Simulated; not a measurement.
# In2Li2Ag4, r2SCAN: a self-consistent calculation at fixed positions

Program: an electronic-structure code (development build), plane waves with its own PAW datasets. The cell is a known structure type with other elements put in, at an estimated volume. It was generated, and needn't be a real material.

## Input

Lengths are in Å, energies in eV and positions fractional. Keys for the starting density, mixing and convergence are left out.

```yaml
crystal:
  lattice:
    - [0.0, 4.992429, 0.0]
    - [4.992429, 0.0, 0.0]
    - [2.496215, 2.496215, -5.329971]
  atoms:
    - { symbol: In, position: [0.0, 0.0, 0.0] }
    - { symbol: In, position: [0.75, 0.25, 0.5] }
    - { symbol: Li, position: [0.5, 0.5, 0.0] }
    - { symbol: Li, position: [0.25, 0.75, 0.5] }
    - { symbol: Ag, position: [0.25, 0.25, 0.5] }
    - { symbol: Ag, position: [0.0, 0.5, 0.0] }
    - { symbol: Ag, position: [0.5, 0.0, 0.0] }
    - { symbol: Ag, position: [0.75, 0.75, 0.5] }
kpoints:
  mp_grid: { grid: [4, 4, 4], shift: [0.0, 0.0, 0.0] }
magnetization:
  spin_polarized: false
scf:
  occupations: { method: fermi_dirac, width: 0.1163 }
  lower_state_search: "off"
hamiltonian:
  pseudopotentials: { kind: paw }
  xc: r2scan
basis:
  ecutwfc: 500
```

## Result

- Free energy: -42046.5119 eV per cell, -5255.8140 eV per atom (its zero depends on the PAW datasets)
- Energy extrapolated to zero smearing: -42046.4691 eV per cell
- Valence electrons: 108
- k-points at the start of the run: 13
- Spin: not polarised

Electrons near each atom are the smooth valence density's integral over a sphere (radii in Å: In 1.40, Li 1.40, Ag 1.40). The spheres may overlap, only waves up to 11 Å⁻¹ are summed, and the values aren't ionic charges.

| Atom | Electrons |
|---|---|
| In 1 | 11.92 |
| In 2 | 11.92 |
| Li 3 | 3.02 |
| Li 4 | 3.02 |
| Ag 5 | 18.34 |
| Ag 6 | 18.34 |
| Ag 7 | 18.34 |
| Ag 8 | 18.34 |

Long-wave Fourier components of the smooth valence density, as the integral over the cell of the density times exp(-iG·r), in electrons:

| h k l | d, Å | Re | Im |
|---|---|---|---|
| 0 1 0 | 4.521 | 7.65 | -7.65 |
| 0 1 1 | 4.521 | 7.65 | 7.65 |
| 1 0 0 | 4.521 | 7.65 | 7.65 |
| 1 0 1 | 4.521 | 7.65 | -7.65 |
| 1 -1 1 | 2.943 | -31.3 | 0.00 |
| 1 -1 -1 | 2.943 | -31.3 | 0.00 |
| 1 1 0 | 2.943 | -31.3 | 0.00 |
| 1 1 2 | 2.943 | -31.3 | 0.00 |
| 0 1 2 | 2.895 | 5.53 | -5.53 |
| 0 1 -1 | 2.895 | 5.53 | 5.53 |
| 1 0 2 | 2.895 | 5.53 | 5.53 |
| 1 0 -1 | 2.895 | 5.53 | -5.53 |
| 0 0 2 | 2.665 | 62.8 | 0.00 |
| 0 2 1 | 2.496 | 58.9 | 0.00 |

This state isn't known to be the ground state.
